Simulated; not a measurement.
# O6WSr2Cr, PBE +U: a self-consistent calculation at fixed positions

Program: an electronic-structure code (development build), plane waves with its own PAW datasets. The cell is a known structure type with other elements put in, at an estimated volume. It was generated, and needn't be a real material.

## Input

Lengths are in Å, energies in eV and positions fractional. Keys for the starting density, mixing and convergence are left out.

```yaml
crystal:
  lattice:
    - [0.0, 5.504491, 0.0]
    - [5.504491, 0.0, 0.0]
    - [2.752245, 2.752245, -3.919093]
  atoms:
    - { symbol: O, position: [0.227, 0.289, 0.0] }
    - { symbol: O, position: [0.289, 0.773, 0.0] }
    - { symbol: O, position: [0.773, 0.711, 0.0] }
    - { symbol: O, position: [0.711, 0.227, 0.0] }
    - { symbol: O, position: [0.255, 0.255, 0.49] }
    - { symbol: O, position: [0.745, 0.745, 0.51] }
    - { symbol: W, position: [0.5, 0.5, 0.0], spin: 1.0 }
    - { symbol: Sr, position: [0.75, 0.25, 0.5] }
    - { symbol: Sr, position: [0.25, 0.75, 0.5] }
    - { symbol: Cr, position: [0.0, 0.0, 0.0], spin: -3.0 }
kpoints:
  mp_grid: { grid: [4, 4, 5], shift: [0.5, 0.5, 0.0] }
magnetization:
  spin_polarized: true
scf:
  occupations: { method: fermi_dirac }
hamiltonian:
  pseudopotentials: { kind: paw }
  xc: pbe
  hubbard:
    sites: [{ species: Cr, l: d, u_eff: 5.19 }]
    projectors: all-electron-ortho-atomic
basis:
  ecutwfc: 420
```

## Result

- Free energy: -24262.4161 eV per cell, -2426.2416 eV per atom (its zero depends on the PAW datasets)
- Energy extrapolated to zero smearing: -24262.3704 eV per cell
- Valence electrons: 84
- k-points at the start of the run: 40
- Spin: collinear
- Total spin moment of the cell: about -3.3 μB

Electrons near each atom are the smooth valence density's integral over a sphere (radii in Å: O 0.95, W 1.40, Sr 1.40, Cr 1.40). The spheres may overlap, only waves up to 11 Å⁻¹ are summed, and the values aren't ionic charges. The spin moments are the program's own, from other spheres that don't overlap.

| Atom | Electrons | Spin moment, μB |
|---|---|---|
| O 1 | 5.81 | 0.01 |
| O 2 | 5.81 | 0.01 |
| O 3 | 5.81 | 0.01 |
| O 4 | 5.81 | 0.01 |
| O 5 | 5.80 | 0.01 |
| O 6 | 5.80 | 0.01 |
| W 7 | 13.78 | 0.07 |
| Sr 8 | 8.09 | 0.00 |
| Sr 9 | 8.09 | 0.00 |
| Cr 10 | 13.91 | -2.83 |

Eigenvalues of the Hubbard occupation matrices (spin up; spin down):

- Cr 10 3d: 0.06 0.08 0.08 0.15 0.17; 0.24 0.73 0.98 0.98 0.98

Long-wave Fourier components of the smooth valence density, as its integral over the cell times exp(-iG·r), in electrons:

| h k l | d, Å | Re | Im |
|---|---|---|---|
| 0 1 0 | 4.505 | -0.04 | 0.00 |
| 1 0 1 | 4.505 | -0.04 | 0.00 |
| 0 1 1 | 4.505 | -0.04 | 0.00 |
| 1 0 0 | 4.505 | -0.04 | 0.00 |
| 0 0 1 | 3.919 | 18.1 | 0.00 |
| 1 1 1 | 3.892 | 17.2 | 0.00 |
| 1 -1 0 | 3.892 | 17.2 | 0.00 |
| 1 1 0 | 2.762 | 14.5 | 0.00 |
| 1 1 2 | 2.762 | 14.5 | 0.00 |
| 1 -1 1 | 2.762 | 14.6 | 0.00 |
| 1 -1 -1 | 2.762 | 14.6 | 0.00 |
| 0 2 1 | 2.752 | 16.4 | 0.00 |
| 2 0 1 | 2.752 | 16.4 | 0.00 |
| 0 1 2 | 2.360 | 2.60 | 0.00 |

This state isn't known to be the ground state.
